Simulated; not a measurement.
# Nd2Cu4, PBE: a self-consistent calculation at fixed positions

Program: an electronic-structure code (development build), plane waves with its own PAW datasets. The cell is a known structure type with other elements put in, at an estimated volume. It was generated, and needn't be a real material.

## Input

Lengths are in Å, energies in eV and positions fractional. Keys for the starting density, mixing and convergence are left out.

```yaml
crystal:
  lattice:
    - [4.34682789, 7.52892549, 0.0]
    - [-2.17341394, 3.76446274, 0.0]
    - [0.0, 0.0, 3.82060672]
  atoms:
    - { symbol: Nd, position: [0.0, 0.0, 0.0] }
    - { symbol: Nd, position: [0.5, 0.0, 0.0] }
    - { symbol: Cu, position: [0.16665, 0.3334, 0.5] }
    - { symbol: Cu, position: [0.66665, 0.3334, 0.5] }
    - { symbol: Cu, position: [0.3333, 0.6667, 0.5] }
    - { symbol: Cu, position: [0.8333, 0.6667, 0.5] }
kpoints:
  mp_grid: { grid: [3, 5, 5], shift: [0.0, 0.5, 0.5] }
magnetization:
  spin_polarized: true
scf:
  occupations: { method: gaussian, width: 0.0196 }
hamiltonian:
  pseudopotentials: { kind: paw }
  xc: pbe
basis:
  ecutwfc: 420
```

## Result

- Free energy: -41163.6524 eV per cell, -6860.6087 eV per atom (its zero depends on the PAW datasets)
- Energy extrapolated to zero smearing: -41163.6516 eV per cell
- Valence electrons: 104
- k-points at the start of the run: 38 (the crystal's symmetry wasn't imposed)
- Spin: collinear
- Total spin moment of the cell: about 7.6 μB

Electrons near each atom are the smooth valence density's integral over a sphere (radii in Å: Nd 1.40, Cu 1.40). The spheres may overlap, only waves up to 11 Å⁻¹ are summed, and the values aren't ionic charges. The spin moments are the program's own, from other spheres that don't overlap.

| Atom | Electrons | Spin moment, μB |
|---|---|---|
| Nd 1 | 11.60 | 3.40 |
| Nd 2 | 11.60 | 3.40 |
| Cu 3 | 18.52 | 0.01 |
| Cu 4 | 18.52 | 0.01 |
| Cu 5 | 18.52 | 0.01 |
| Cu 6 | 18.52 | 0.01 |

Long-wave Fourier components of the smooth valence density, as the integral over the cell of the density times exp(-iG·r), in electrons:

| h k l | d, Å | Re | Im |
|---|---|---|---|
| 0 0 1 | 3.821 | -47.1 | 0.00 |
| 2 0 0 | 3.764 | -15.1 | -0.01 |
| 0 1 0 | 3.764 | -15.1 | 0.01 |
| 2 1 0 | 3.764 | -15.1 | 0.00 |
| 2 0 1 | 2.682 | 38.8 | 0.01 |
| 2 0 -1 | 2.682 | 38.8 | 0.01 |
| 0 1 1 | 2.682 | 38.8 | -0.01 |
| 0 1 -1 | 2.682 | 38.8 | -0.01 |
| 2 1 1 | 2.682 | 38.8 | 0.00 |
| 2 1 -1 | 2.682 | 38.8 | 0.00 |
| 2 -1 0 | 2.173 | 56.1 | 0.03 |
| 4 1 0 | 2.173 | 56.1 | 0.02 |
| 2 2 0 | 2.173 | 56.1 | -0.02 |
| 0 0 2 | 1.910 | 49.4 | 0.00 |

This state isn't known to be the ground state. An open f shell has many self-consistent states, and a run often ends in a higher one.
